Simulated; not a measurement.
# Ba3LaB2, a composed functional: a self-consistent calculation at fixed positions

Program: an electronic-structure code (development build), plane waves with its own PAW datasets. The cell is a known structure type with other elements put in, at an estimated volume. It was generated, and needn't be a real material.

## Input

Lengths are in Å, energies in eV and positions fractional. Keys for the starting density, mixing and convergence are left out.

```yaml
crystal:
  lattice:
    - [6.765806, 0.0, 0.0]
    - [-3.382903, 5.859363, 0.0]
    - [0.0, 0.0, 3.87587]
  atoms:
    - { symbol: Ba, position: [0.5, 0.0, 0.5] }
    - { symbol: Ba, position: [0.5, 0.5, 0.5] }
    - { symbol: Ba, position: [0.0, 0.5, 0.5] }
    - { symbol: La, position: [0.0, 0.0, 0.0] }
    - { symbol: B, position: [0.3333, 0.6667, 0.0] }
    - { symbol: B, position: [0.6666, 0.3333, 0.0] }
kpoints:
  mp_grid: { grid: [3, 3, 5], shift: [0.0, 0.0, 0.5] }
magnetization:
  spin_polarized: false
scf:
  occupations: { method: fermi_dirac }
  lower_state_search: "off"
hamiltonian:
  pseudopotentials: { kind: paw }
  xc: { exchange: r2scan, correlation: pbesol }
basis:
  ecutwfc: 500
```

## Result

- Free energy: -24506.9802 eV per cell, -4084.4967 eV per atom (its zero depends on the PAW datasets)
- Energy extrapolated to zero smearing: -24506.8796 eV per cell
- Valence electrons: 47
- k-points at the start of the run: 12
- Spin: not polarised

Electrons near each atom are the smooth valence density's integral over a sphere (radii in Å: Ba 1.40, La 1.40, B 1.15). The spheres may overlap, only waves up to 11 Å⁻¹ are summed, and the values aren't ionic charges.

| Atom | Electrons |
|---|---|
| Ba 1 | 7.60 |
| Ba 2 | 7.60 |
| Ba 3 | 7.60 |
| La 4 | 8.21 |
| B 5 | 2.55 |
| B 6 | 2.55 |

Long-wave Fourier components of the smooth valence density, as its integral over the cell times exp(-iG·r), in electrons:

| h k l | d, Å | Re | Im |
|---|---|---|---|
| 0 1 0 | 5.859 | -1.81 | 0.00 |
| 1 0 0 | 5.859 | -1.81 | 0.00 |
| 1 -1 0 | 5.859 | -1.81 | 0.00 |
| 0 0 1 | 3.876 | -5.31 | 0.00 |
| 1 1 0 | 3.383 | 4.04 | 0.00 |
| 1 -2 0 | 3.383 | 4.04 | 0.00 |
| 2 -1 0 | 3.383 | 4.04 | 0.00 |
| 0 1 1 | 3.233 | 6.63 | 0.00 |
| 0 1 -1 | 3.233 | 6.63 | 0.00 |
| 1 0 1 | 3.233 | 6.63 | 0.00 |
| 1 0 -1 | 3.233 | 6.63 | 0.00 |
| 1 -1 1 | 3.233 | 6.63 | 0.00 |
| 1 -1 -1 | 3.233 | 6.63 | 0.00 |
| 0 2 0 | 2.930 | 12.2 | 0.00 |

This state isn't known to be the ground state.
